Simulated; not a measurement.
# S4Tl2Pd3, a composed functional: a self-consistent calculation at fixed positions

Program: an electronic-structure code (development build), plane waves with its own PAW datasets. The cell is a known structure type with other elements put in, then strained and with its atoms displaced. It was generated, and needn't be a real material.

## Input

Lengths are in Å, energies in eV and positions fractional. Keys for the starting density, mixing and convergence are left out.

```yaml
crystal:
  lattice:
    - [3.089974, 0.012823, 5.089236]
    - [2.994545, -6.648856, 0.040183]
    - [2.877444, -0.022522, -4.96219]
  atoms:
    - { symbol: S, position: [0.557616, 0.223557, 0.214836] }
    - { symbol: S, position: [0.222489, 0.216382, 0.562619] }
    - { symbol: S, position: [0.455403, 0.784894, 0.79696] }
    - { symbol: S, position: [0.772189, 0.78668, 0.440694] }
    - { symbol: Tl, position: [0.168759, 0.679526, 0.16066] }
    - { symbol: Tl, position: [0.820824, 0.337574, 0.82276] }
    - { symbol: Pd, position: [0.492856, 0.997513, 0.492984] }
    - { symbol: Pd, position: [0.016478, 0.987827, 0.512772] }
    - { symbol: Pd, position: [0.512873, 0.992075, 0.014255] }
kpoints:
  mp_grid: { grid: [4, 3, 4], shift: [0.5, 0.5, 0.0] }
magnetization:
  spin_polarized: false
scf:
  occupations: { method: fermi_dirac, width: 0.0139 }
  lower_state_search: "off"
hamiltonian:
  pseudopotentials: { kind: paw }
  xc: { exchange: r2scan, correlation: pbe }
basis:
  ecutwfc: 500
```

## Result

- Free energy: -47495.3178 eV per cell, -5277.2575 eV per atom (its zero depends on the PAW datasets)
- Energy extrapolated to zero smearing: -47495.3178 eV per cell
- Valence electrons: 104
- k-points at the start of the run: 24
- Spin: not polarised

Electrons near each atom are the smooth valence density's integral over a sphere (radii in Å: S 1.32, Tl 1.40, Pd 1.40). The spheres may overlap, only waves up to 11 Å⁻¹ are summed, and the values aren't ionic charges.

| Atom | Electrons |
|---|---|
| S 1 | 5.62 |
| S 2 | 5.68 |
| S 3 | 5.85 |
| S 4 | 5.88 |
| Tl 5 | 11.11 |
| Tl 6 | 11.11 |
| Pd 7 | 17.94 |
| Pd 8 | 17.79 |
| Pd 9 | 18.13 |

Long-wave Fourier components of the smooth valence density, as its integral over the cell times exp(-iG·r), in electrons:

| h k l | d, Å | Re | Im |
|---|---|---|---|
| 0 1 0 | 6.644 | 42.4 | 2.77 |
| 1 0 -1 | 5.022 | -4.82 | -0.26 |
| 1 0 0 | 4.864 | -13.0 | -0.35 |
| 1 1 0 | 4.862 | -11.0 | -1.22 |
| 0 1 1 | 4.718 | -10.9 | -0.98 |
| 0 0 1 | 4.698 | -11.3 | -0.31 |
| 1 -1 -1 | 4.020 | -24.4 | 1.30 |
| 1 1 -1 | 3.993 | -23.1 | -0.43 |
| 1 -1 0 | 3.380 | -24.9 | -2.14 |
| 1 2 0 | 3.378 | -25.2 | 0.00 |
| 0 2 1 | 3.336 | -25.2 | -0.73 |
| 0 2 0 | 3.322 | 17.8 | 4.89 |
| 0 1 -1 | 3.315 | -24.9 | 1.81 |
| 1 1 1 | 2.982 | 12.5 | 3.73 |

This state isn't known to be the ground state.
